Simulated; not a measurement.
# CoCr, PBE: a self-consistent calculation at fixed positions

Program: an electronic-structure code (development build), plane waves with its own PAW datasets. The cell is a known structure type with other elements put in, at an estimated volume. It was generated, and needn't be a real material.

## Input

Lengths are in Å, energies in eV and positions fractional. Keys for the starting density, mixing and convergence are left out.

```yaml
crystal:
  lattice:
    - [2.47165187, 0.0, 0.0]
    - [-1.23582593, 2.14051331, 0.0]
    - [0.0, 0.0, 4.00407603]
  atoms:
    - { symbol: Co, position: [0.333333333, 0.666666667, 0.25], spin: 2.3, spin_axis: [-0.02671, 0.11588, -0.9929] }
    - { symbol: Cr, position: [0.666666667, 0.333333333, 0.75], spin: 2.3, spin_axis: [0.8759, 0.01835, 0.48215] }
kpoints:
  mp_grid: { grid: [8, 8, 5], shift: [0.0, 0.0, 0.0] }
magnetization:
  noncollinear: true
  spin_orbit: false
scf:
  occupations: { method: fermi_dirac, width: 0.0835 }
hamiltonian:
  pseudopotentials: { kind: paw }
  xc: pbe
basis:
  ecutwfc: 420
```

## Result

The moments were held by a constraint that the input above leaves out: spin_locking {"lock_directions": true}.

- Free energy: -8503.6906 eV per cell, -4251.8453 eV per atom (its zero depends on the PAW datasets)
- Energy extrapolated to zero smearing: -8503.6627 eV per cell
- Valence electrons: 31
- k-points at the start of the run: 30
- Spin: spinor wavefunctions
- Total spin moment of the cell: about (0.0, 0.0, -0.3) μB

Electrons near each atom are the smooth valence density's integral over a sphere (radii in Å: Co 1.39, Cr 1.40). The spheres may overlap, only waves up to 11 Å⁻¹ are summed, and the values aren't ionic charges. The spin moments are the program's own, under a smooth weight round each atom that overlaps its neighbours', so an atom can show some of a neighbour's spin and they needn't add up to the total.

| Atom | Electrons | Spin moment (x, y, z), μB |
|---|---|---|
| Co 1 | 17.27 | -0.01, 0.03, -0.29 |
| Cr 2 | 14.18 | 0.01, 0.00, 0.01 |

Long-wave Fourier components of the smooth valence density, as its integral over the cell times exp(-iG·r), in electrons:

| h k l | d, Å | Re | Im |
|---|---|---|---|
| 0 0 1 | 4.004 | 0.00 | -3.19 |
| 0 1 0 | 2.140 | -8.55 | 2.65 |
| 1 0 0 | 2.140 | -8.55 | -2.65 |
| 1 -1 0 | 2.140 | -8.55 | 2.65 |
| 0 0 2 | 2.002 | -16.1 | 0.00 |
| 1 0 1 | 1.888 | -13.1 | 1.46 |
| 1 0 -1 | 1.888 | 13.1 | -1.46 |
| 1 -1 1 | 1.888 | 13.1 | 1.46 |
| 1 -1 -1 | 1.888 | -13.1 | -1.46 |
| 0 1 1 | 1.888 | 13.1 | 1.46 |
| 0 1 -1 | 1.888 | -13.1 | -1.46 |
| 0 1 2 | 1.462 | 5.55 | -2.20 |
| 0 1 -2 | 1.462 | 5.55 | -2.20 |
| 1 0 2 | 1.462 | 5.55 | 2.20 |
